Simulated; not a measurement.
# S8P8, r2SCAN: a self-consistent calculation at fixed positions

Program: an electronic-structure code (development build), plane waves with its own PAW datasets. The cell is strained, with displaced atoms. It was generated, and needn't be a real material.

## Input

Lengths are in Å, energies in eV and positions fractional. Keys for the starting density, mixing and convergence are left out.

```yaml
crystal:
  lattice:
    - [4.984856, 4.590037, 0.028215]
    - [4.953233, -4.555883, 0.00693]
    - [1.920422, -0.01337, -8.586121]
  atoms:
    - { symbol: S, position: [0.571329, 0.49633, 0.23275] }
    - { symbol: S, position: [0.444645, 0.564003, 0.766705] }
    - { symbol: P, position: [0.552713, 0.770411, 0.162075] }
    - { symbol: P, position: [0.240062, 0.497318, 0.358106] }
    - { symbol: P, position: [0.469679, 0.23509, 0.860473] }
    - { symbol: P, position: [0.737293, 0.552192, 0.631992] }
    - { symbol: S, position: [0.033805, 0.912323, 0.26889] }
    - { symbol: S, position: [0.957222, 0.04619, 0.74992] }
    - { symbol: S, position: [0.494376, 0.913185, 0.335755] }
    - { symbol: S, position: [0.073136, 0.536656, 0.151136] }
    - { symbol: S, position: [0.496462, 0.090268, 0.666769] }
    - { symbol: S, position: [0.891884, 0.506059, 0.830305] }
    - { symbol: P, position: [0.2, 0.801488, 0.446309] }
    - { symbol: P, position: [0.205695, 0.791375, 0.081713] }
    - { symbol: P, position: [0.764205, 0.201165, 0.573068] }
    - { symbol: P, position: [0.83515, 0.203475, 0.927721] }
kpoints:
  mp_grid: { grid: [3, 3, 2], shift: [0.5, 0.0, 0.5] }
magnetization:
  spin_polarized: false
scf:
  occupations: { method: fermi_dirac }
  lower_state_search: "off"
hamiltonian:
  pseudopotentials: { kind: paw }
  xc: r2scan
basis:
  ecutwfc: 500
```

## Result

- Free energy: -13319.0119 eV per cell, -832.4382 eV per atom (its zero depends on the PAW datasets)
- Energy extrapolated to zero smearing: -13319.0110 eV per cell
- Valence electrons: 88
- k-points at the start of the run: 9
- Spin: not polarised

Electrons near each atom are the smooth valence density's integral over a sphere (radii in Å: S 1.32, P 1.39). The spheres may overlap, only waves up to 11 Å⁻¹ are summed, and the values aren't ionic charges.

| Atom | Electrons |
|---|---|
| S 1 | 5.64 |
| S 2 | 5.36 |
| P 3 | 5.50 |
| P 4 | 4.47 |
| P 5 | 4.58 |
| P 6 | 4.62 |
| S 7 | 5.58 |
| S 8 | 5.44 |
| S 9 | 5.67 |
| S 10 | 5.53 |
| S 11 | 5.60 |
| S 12 | 5.48 |
| P 13 | 4.76 |
| P 14 | 4.97 |
| P 15 | 4.69 |
| P 16 | 4.71 |

Long-wave Fourier components of the smooth valence density, as its integral over the cell times exp(-iG·r), in electrons:

| h k l | d, Å | Re | Im |
|---|---|---|---|
| 0 0 1 | 8.593 | -0.05 | 0.12 |
| 1 0 0 | 6.682 | -4.09 | 1.65 |
| 0 1 0 | 6.631 | -4.09 | 5.46 |
| 1 0 1 | 5.688 | -8.21 | -0.24 |
| 0 1 1 | 5.678 | 12.2 | -0.11 |
| 1 0 -1 | 4.940 | 15.9 | 0.76 |
| 0 1 -1 | 4.905 | -21.4 | -1.19 |
| 1 1 0 | 4.853 | 11.9 | -0.42 |
| 1 1 1 | 4.678 | 0.06 | -0.20 |
| 1 -1 0 | 4.573 | -8.84 | -1.42 |
| 0 0 2 | 4.296 | -18.1 | 0.17 |
| 1 -1 -1 | 4.045 | -2.68 | -0.52 |
| 1 -1 1 | 4.029 | 3.70 | 1.55 |
| 1 1 -1 | 3.883 | -0.61 | -0.94 |

This state isn't known to be the ground state.
